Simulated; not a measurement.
# Ca6As6, r2SCAN: a self-consistent calculation at fixed positions

Program: an electronic-structure code (development build), plane waves with its own PAW datasets. The cell matches entry 1537450 of the Crystallography Open Database, at 1.020 times its volume per atom.

## Input

Lengths are in Å, energies in eV and positions fractional. Keys for the starting density, mixing and convergence are left out.

```yaml
crystal:
  lattice:
    - [7.910651, 0.0, 0.0]
    - [-3.955325, 6.850827, 0.0]
    - [0.0, 0.0, 5.960672]
  atoms:
    - { symbol: Ca, position: [0.645, 0.0, 0.5] }
    - { symbol: Ca, position: [0.355, 0.355, 0.5] }
    - { symbol: Ca, position: [0.0, 0.645, 0.5] }
    - { symbol: As, position: [0.0, 0.0, 0.29] }
    - { symbol: As, position: [0.0, 0.0, 0.71] }
    - { symbol: As, position: [0.3333, 0.6667, 0.21] }
    - { symbol: As, position: [0.3334, 0.6667, 0.79] }
    - { symbol: As, position: [0.6667, 0.3333, 0.21] }
    - { symbol: As, position: [0.6667, 0.3334, 0.79] }
    - { symbol: Ca, position: [0.31, 0.0, 0.0] }
    - { symbol: Ca, position: [0.69, 0.69, 0.0] }
    - { symbol: Ca, position: [0.0, 0.31, 0.0] }
kpoints:
  mp_grid: { grid: [3, 3, 3], shift: [0.0, 0.0, 0.0] }
magnetization:
  spin_polarized: false
scf:
  occupations: { method: methfessel_paxton, width: 0.0788 }
  lower_state_search: "off"
hamiltonian:
  pseudopotentials: { kind: paw }
  xc: r2scan
basis:
  ecutwfc: 500
```

## Result

- Free energy: -40133.0728 eV per cell, -3344.4227 eV per atom (its zero depends on the PAW datasets)
- Energy extrapolated to zero smearing: -40133.0728 eV per cell
- Valence electrons: 150
- k-points at the start of the run: 10
- Spin: not polarised

Electrons near each atom are the smooth valence density's integral over a sphere (radii in Å: Ca 1.40, As 1.40). The spheres may overlap, only waves up to 11 Å⁻¹ are summed, and the values aren't ionic charges.

| Atom | Electrons |
|---|---|
| Ca 1 | 8.39 |
| Ca 2 | 8.39 |
| Ca 3 | 8.39 |
| As 4 | 14.17 |
| As 5 | 14.17 |
| As 6 | 14.16 |
| As 7 | 14.16 |
| As 8 | 14.16 |
| As 9 | 14.16 |
| Ca 10 | 8.45 |
| Ca 11 | 8.45 |
| Ca 12 | 8.45 |

Long-wave Fourier components of the smooth valence density, as its integral over the cell times exp(-iG·r), in electrons:

| h k l | d, Å | Re | Im |
|---|---|---|---|
| 1 0 0 | 6.851 | 0.32 | 0.00 |
| 0 1 0 | 6.851 | 0.32 | 0.00 |
| 1 -1 0 | 6.851 | 0.31 | 0.00 |
| 0 0 1 | 5.961 | 6.75 | 0.00 |
| 0 1 1 | 4.497 | -8.78 | -0.01 |
| 0 1 -1 | 4.497 | -8.77 | 0.01 |
| 1 0 1 | 4.497 | -8.78 | -0.01 |
| 1 0 -1 | 4.497 | -8.77 | 0.01 |
| 1 -1 1 | 4.497 | -8.77 | 0.01 |
| 1 -1 -1 | 4.497 | -8.77 | -0.01 |
| 1 1 0 | 3.955 | 50.8 | -0.02 |
| 1 -2 0 | 3.955 | 50.8 | 0.00 |
| 2 -1 0 | 3.955 | 50.8 | 0.00 |
| 2 0 0 | 3.425 | 0.26 | 0.01 |

This state isn't known to be the ground state.
